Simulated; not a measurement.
# Y2P2O8, a composed functional: a self-consistent calculation at fixed positions

Program: an electronic-structure code (development build), plane waves with its own PAW datasets. The cell matches entry 1530427 of the Crystallography Open Database, at 1.012 times its volume per atom.

## Input

Lengths are in Å, energies in eV and positions fractional. Keys for the starting density, mixing and convergence are left out.

```yaml
crystal:
  lattice:
    - [-3.45471348, 3.45471348, 3.02097292]
    - [3.45471348, -3.45471348, 3.02097292]
    - [3.45471348, 3.45471348, -3.02097292]
  atoms:
    - { symbol: "Y", position: [0.875, 0.125, 0.75] }
    - { symbol: "Y", position: [0.125, 0.875, 0.25] }
    - { symbol: P, position: [0.625, 0.375, 0.25] }
    - { symbol: P, position: [0.375, 0.625, 0.75] }
    - { symbol: O, position: [0.6398, 0.2147, 0.4251] }
    - { symbol: O, position: [0.2147, 0.2896, 0.5749] }
    - { symbol: O, position: [0.2896, 0.2147, 0.0749] }
    - { symbol: O, position: [0.2147, 0.6398, 0.9251] }
    - { symbol: O, position: [0.3602, 0.7853, 0.5749] }
    - { symbol: O, position: [0.7853, 0.3602, 0.0749] }
    - { symbol: O, position: [0.7104, 0.7853, 0.9251] }
    - { symbol: O, position: [0.7853, 0.7104, 0.4251] }
kpoints:
  mp_grid: { grid: [4, 4, 4], shift: [0.5, 0.5, 0.5] }
magnetization:
  spin_polarized: false
scf:
  occupations: { method: cold, width: 0.0422 }
  lower_state_search: "off"
hamiltonian:
  pseudopotentials: { kind: paw }
  xc: { exchange: r2scan, correlation: pbe }
basis:
  ecutwfc: 500
```

## Result

- Free energy: -13805.1555 eV per cell, -1150.4296 eV per atom (its zero depends on the PAW datasets)
- Energy extrapolated to zero smearing: -13805.1555 eV per cell
- Valence electrons: 80
- k-points at the start of the run: 11
- Spin: not polarised

Electrons near each atom are the smooth valence density's integral over a sphere (radii in Å: Y 1.40, P 1.39, O 0.95). The spheres may overlap, only waves up to 11 Å⁻¹ are summed, and the values aren't ionic charges.

| Atom | Electrons |
|---|---|
| Y 1 | 8.85 |
| Y 2 | 8.85 |
| P 3 | 9.56 |
| P 4 | 9.56 |
| O 5 | 5.97 |
| O 6 | 5.97 |
| O 7 | 5.97 |
| O 8 | 5.97 |
| O 9 | 5.97 |
| O 10 | 5.97 |
| O 11 | 5.97 |
| O 12 | 5.97 |

Long-wave Fourier components of the smooth valence density, as its integral over the cell times exp(-iG·r), in electrons:

| h k l | d, Å | Re | Im |
|---|---|---|---|
| 1 0 0 | 4.548 | 1.69 | 0.00 |
| 0 1 0 | 4.548 | 1.69 | 0.00 |
| 0 1 -1 | 4.548 | -1.69 | 0.00 |
| 1 0 -1 | 4.548 | 1.69 | 0.00 |
| 1 -1 1 | 3.455 | -23.9 | 0.00 |
| 1 -1 -1 | 3.455 | 23.9 | 0.00 |
| 0 1 -2 | 2.751 | 4.78 | 0.00 |
| 1 0 1 | 2.751 | 4.78 | 0.00 |
| 0 1 1 | 2.751 | -4.78 | 0.00 |
| 1 0 -2 | 2.751 | 4.78 | 0.00 |
| 1 -2 0 | 2.751 | 4.78 | 0.00 |
| 1 -2 1 | 2.751 | 4.78 | 0.00 |
| 2 -1 0 | 2.751 | 4.78 | 0.00 |
| 2 -1 -1 | 2.751 | -4.78 | 0.00 |

This state isn't known to be the ground state.
